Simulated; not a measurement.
# BaP2Pb2, r2SCAN0: a self-consistent calculation at fixed positions

Program: an electronic-structure code (development build), plane waves with its own PAW datasets. The cell is a known structure type with other elements put in, at an estimated volume. It was generated, and needn't be a real material.

## Input

Lengths are in Å, energies in eV and positions fractional. Keys for the starting density, mixing and convergence are left out.

```yaml
crystal:
  lattice:
    - [0.0, 4.409656, 0.0]
    - [4.409656, 0.0, 0.0]
    - [2.204828, 2.204828, -7.256895]
  atoms:
    - { symbol: Ba, position: [0.0, 0.0, 0.0] }
    - { symbol: P, position: [0.3607, 0.3607, 0.2786] }
    - { symbol: P, position: [0.6393, 0.6393, 0.7214] }
    - { symbol: Pb, position: [0.75, 0.25, 0.5] }
    - { symbol: Pb, position: [0.25, 0.75, 0.5] }
kpoints:
  mp_grid: { grid: [3, 3, 2], shift: [0, 0, 0] }
magnetization:
  spin_polarized: false
scf:
  occupations: { method: fermi_dirac }
hamiltonian:
  pseudopotentials: { kind: paw }
  xc: r2scan0
basis:
  ecutwfc: 500
```

## Result

The hybrid ran on the mesh above. Its free energy and density were then corrected to a 4×4×3 mesh, by adding the change that an r2SCAN run showed between the two meshes.

- Free energy: -31318.6844 eV per cell, -6263.7369 eV per atom (its zero depends on the PAW datasets)
- Valence electrons: 48
- k-points at the start of the run: 8
- Spin: not polarised

Electrons near each atom are the smooth valence density's integral over a sphere (radii in Å: Ba 1.40, P 1.39, Pb 1.40). The spheres may overlap, only waves up to 11 Å⁻¹ are summed, and the values aren't ionic charges.

| Atom | Electrons |
|---|---|
| Ba 1 | 7.29 |
| P 2 | 4.49 |
| P 3 | 4.49 |
| Pb 4 | 12.21 |
| Pb 5 | 12.21 |

Long-wave Fourier components of the smooth valence density, as its integral over the cell times exp(-iG·r), in electrons:

| h k l | d, Å | Re | Im |
|---|---|---|---|
| 0 0 1 | 7.257 | -18.2 | 0.00 |
| 0 1 0 | 4.219 | 1.36 | 0.00 |
| 0 1 1 | 4.219 | 1.36 | 0.00 |
| 1 0 0 | 4.219 | 1.36 | 0.00 |
| 1 0 1 | 4.219 | 1.36 | 0.00 |
| 0 0 2 | 3.628 | 17.4 | 0.00 |
| 0 1 2 | 3.259 | 7.66 | 0.00 |
| 0 1 -1 | 3.259 | 7.67 | 0.00 |
| 1 0 2 | 3.259 | 7.66 | 0.00 |
| 1 0 -1 | 3.259 | 7.67 | 0.00 |
| 1 1 1 | 3.118 | -8.14 | 0.00 |
| 1 -1 0 | 3.118 | -8.09 | 0.00 |
| 1 1 0 | 2.865 | 16.9 | 0.00 |
| 1 1 2 | 2.865 | 16.9 | 0.00 |

This state isn't known to be the ground state.
